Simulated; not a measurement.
# Zr6Bi6Ni10H5, PBE: a self-consistent calculation at fixed positions

Program: an electronic-structure code (development build), plane waves with its own PAW datasets. The cell is a stack of two films. It was generated, and needn't be a real material.

## Input

Lengths are in Å, energies in eV and positions fractional. Keys for the starting density, mixing and convergence are left out.

```yaml
crystal:
  lattice:
    - [3.185929, 0.018202, 0.005756]
    - [0.970004, 4.665988, 0.043009]
    - [0.049027, 0.236047, 26.473502]
  atoms:
    - { symbol: Zr, position: [0.159385, 0.307294, 0.047702] }
    - { symbol: Zr, position: [0.003478, 0.602973, 0.38422] }
    - { symbol: Zr, position: [0.97217, 0.599386, 0.196532] }
    - { symbol: Zr, position: [0.155134, 0.306564, 0.527977] }
    - { symbol: Zr, position: [0.422953, 0.681604, 0.627776] }
    - { symbol: Zr, position: [0.675142, 0.251594, 0.28761] }
    - { symbol: Bi, position: [0.735546, 0.112406, 0.627957] }
    - { symbol: Bi, position: [0.365391, 0.794322, 0.291188] }
    - { symbol: Bi, position: [0.686258, 0.177588, 0.426787] }
    - { symbol: Bi, position: [0.44444, 0.72724, 0.083288] }
    - { symbol: Bi, position: [0.428571, 0.741514, 0.49438] }
    - { symbol: Bi, position: [0.684602, 0.15373, 0.156497] }
    - { symbol: Ni, position: [0.676236, 0.675784, 0.706953] }
    - { symbol: Ni, position: [0.131205, 0.670613, 0.766318] }
    - { symbol: Ni, position: [0.637919, 0.673605, 0.82767] }
    - { symbol: Ni, position: [0.117939, 0.689956, 0.884248] }
    - { symbol: Ni, position: [0.629271, 0.702054, 0.945739] }
    - { symbol: Ni, position: [0.662109, 0.104323, 0.741497] }
    - { symbol: Ni, position: [0.187254, 0.120439, 0.805766] }
    - { symbol: Ni, position: [0.675541, 0.113502, 0.86841] }
    - { symbol: Ni, position: [0.144364, 0.149296, 0.933511] }
    - { symbol: Ni, position: [0.618427, 0.138095, 0.987414] }
    - { symbol: H, position: [0.134937, 0.904218, 0.730316] }
    - { symbol: H, position: [0.649025, 0.912394, 0.788284] }
    - { symbol: H, position: [0.144656, 0.904947, 0.84705] }
    - { symbol: H, position: [0.668754, 0.89961, 0.907963] }
    - { symbol: H, position: [0.135952, 0.904622, 0.965211] }
kpoints:
  mp_grid: { grid: [6, 4, 1], shift: [0.5, 0.5, 0.5] }
magnetization:
  spin_polarized: false
scf:
  occupations: { method: fermi_dirac }
  lower_state_search: "off"
hamiltonian:
  pseudopotentials: { kind: paw }
  xc: pbe
basis:
  ecutwfc: 420
```

## Result

- Free energy: -157941.4057 eV per cell, -5849.6817 eV per atom (its zero depends on the PAW datasets)
- Energy extrapolated to zero smearing: -157941.0201 eV per cell
- Valence electrons: 347
- k-points at the start of the run: 12
- Spin: not polarised

Electrons near each atom are the smooth valence density's integral over a sphere (radii in Å: Zr 1.40, Bi 1.40, Ni 1.38, H 0.66). The spheres may overlap, only waves up to 11 Å⁻¹ are summed, and the values aren't ionic charges.

| Atom | Electrons |
|---|---|
| Zr 1 | 10.53 |
| Zr 2 | 10.23 |
| Zr 3 | 10.24 |
| Zr 4 | 10.32 |
| Zr 5 | 10.63 |
| Zr 6 | 10.42 |
| Bi 7 | 13.34 |
| Bi 8 | 13.39 |
| Bi 9 | 13.19 |
| Bi 10 | 13.19 |
| Bi 11 | 13.24 |
| Bi 12 | 13.15 |
| Ni 13 | 18.13 |
| Ni 14 | 18.34 |
| Ni 15 | 18.37 |
| Ni 16 | 18.52 |
| Ni 17 | 18.09 |
| Ni 18 | 18.03 |
| Ni 19 | 18.21 |
| Ni 20 | 18.28 |
| Ni 21 | 18.42 |
| Ni 22 | 18.39 |
| H 23 | 0.76 |
| H 24 | 0.82 |
| H 25 | 0.88 |
| H 26 | 0.93 |
| H 27 | 0.76 |

Long-wave Fourier components of the smooth valence density, as its integral over the cell times exp(-iG·r), in electrons:

| h k l | d, Å | Re | Im |
|---|---|---|---|
| 0 0 1 | 26.470 | 52.3 | 74.9 |
| 0 0 2 | 13.235 | -17.1 | 50.4 |
| 0 0 3 | 8.823 | -15.4 | 1.46 |
| 0 0 4 | 6.618 | 9.07 | 10.3 |
| 0 0 5 | 5.294 | -10.2 | 9.34 |
| 0 1 0 | 4.660 | 23.3 | 18.2 |
| 0 1 1 | 4.603 | -2.33 | 14.3 |
| 0 1 -1 | 4.575 | 38.1 | -22.6 |
| 0 1 2 | 4.420 | -3.87 | -15.3 |
| 0 0 6 | 4.412 | -8.08 | 23.8 |
| 0 1 -2 | 4.371 | 9.05 | -38.6 |
| 0 1 3 | 4.151 | 6.16 | 2.55 |
| 0 1 -3 | 4.091 | -2.18 | -13.6 |
| 0 1 4 | 3.842 | 2.77 | -2.41 |

This state isn't known to be the ground state.
